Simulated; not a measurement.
# Pb2Pt4La3, PBE0: a self-consistent calculation at fixed positions

Program: an electronic-structure code (development build), plane waves with its own PAW datasets. The cell is a crystal's, with a point defect. It was generated, and needn't be a real material.

## Input

Lengths are in Å, energies in eV and positions fractional. Keys for the starting density, mixing and convergence are left out.

```yaml
crystal:
  lattice:
    - [8.120793, -0.00086, 0.000936]
    - [-0.00086, 8.118487, -0.000175]
    - [0.000456, -8.5e-05, 3.954918]
  atoms:
    - { symbol: Pb, position: [0.986443, 0.028902, 0.947568] }
    - { symbol: Pb, position: [0.474887, 0.478037, 0.981186] }
    - { symbol: Pt, position: [0.373601, 0.885635, 0.99341] }
    - { symbol: Pt, position: [0.115899, 0.38551, 0.99284] }
    - { symbol: Pt, position: [0.626232, 0.106385, 0.990168] }
    - { symbol: Pt, position: [0.883011, 0.621636, 0.951789] }
    - { symbol: La, position: [0.168453, 0.692992, 0.511684] }
    - { symbol: La, position: [0.827865, 0.316202, 0.529815] }
    - { symbol: La, position: [0.641583, 0.83701, 0.521079] }
kpoints:
  mp_grid: { grid: [1, 1, 3], shift: [0, 0, 0] }
magnetization:
  spin_polarized: false
scf:
  occupations: { method: fermi_dirac, width: 0.0839 }
hamiltonian:
  pseudopotentials: { kind: paw }
  xc: pbe0
basis:
  ecutwfc: 420
```

## Result

The hybrid ran on the mesh above. Its free energy and density were then corrected to a 3×3×5 mesh, by adding the change that a PBE run showed between the two meshes.

- Free energy: -92670.5185 eV per cell, -10296.7243 eV per atom (its zero depends on the PAW datasets)
- Valence electrons: 133
- k-points at the start of the run: 2
- Spin: not polarised

Electrons near each atom are the smooth valence density's integral over a sphere (radii in Å: Pb 1.40, Pt 1.40, La 1.40). The spheres may overlap, only waves up to 11 Å⁻¹ are summed, and the values aren't ionic charges.

| Atom | Electrons |
|---|---|
| Pb 1 | 12.00 |
| Pb 2 | 11.93 |
| Pt 3 | 17.02 |
| Pt 4 | 16.92 |
| Pt 5 | 17.03 |
| Pt 6 | 16.99 |
| La 7 | 8.15 |
| La 8 | 8.17 |
| La 9 | 8.18 |

Long-wave Fourier components of the smooth valence density, as its integral over the cell times exp(-iG·r), in electrons:

| h k l | d, Å | Re | Im |
|---|---|---|---|
| 1 0 0 | 8.121 | 4.65 | 6.47 |
| 0 1 0 | 8.118 | -1.23 | 5.30 |
| 1 -1 0 | 5.742 | -24.6 | 10.9 |
| 1 1 0 | 5.741 | -9.29 | 1.53 |
| 2 0 0 | 4.060 | 13.4 | -1.25 |
| 0 2 0 | 4.059 | 14.3 | 5.08 |
| 0 0 1 | 3.955 | 54.2 | 12.6 |
| 2 -1 0 | 3.632 | 19.5 | -0.58 |
| 2 1 0 | 3.631 | -20.6 | -7.69 |
| 1 -2 0 | 3.631 | -29.1 | 6.63 |
| 1 2 0 | 3.631 | 21.5 | -10.5 |
| 1 0 1 | 3.556 | -4.75 | -0.41 |
| 0 1 -1 | 3.555 | 3.33 | -5.93 |
| 0 1 1 | 3.555 | 0.36 | -7.01 |

This state isn't known to be the ground state.
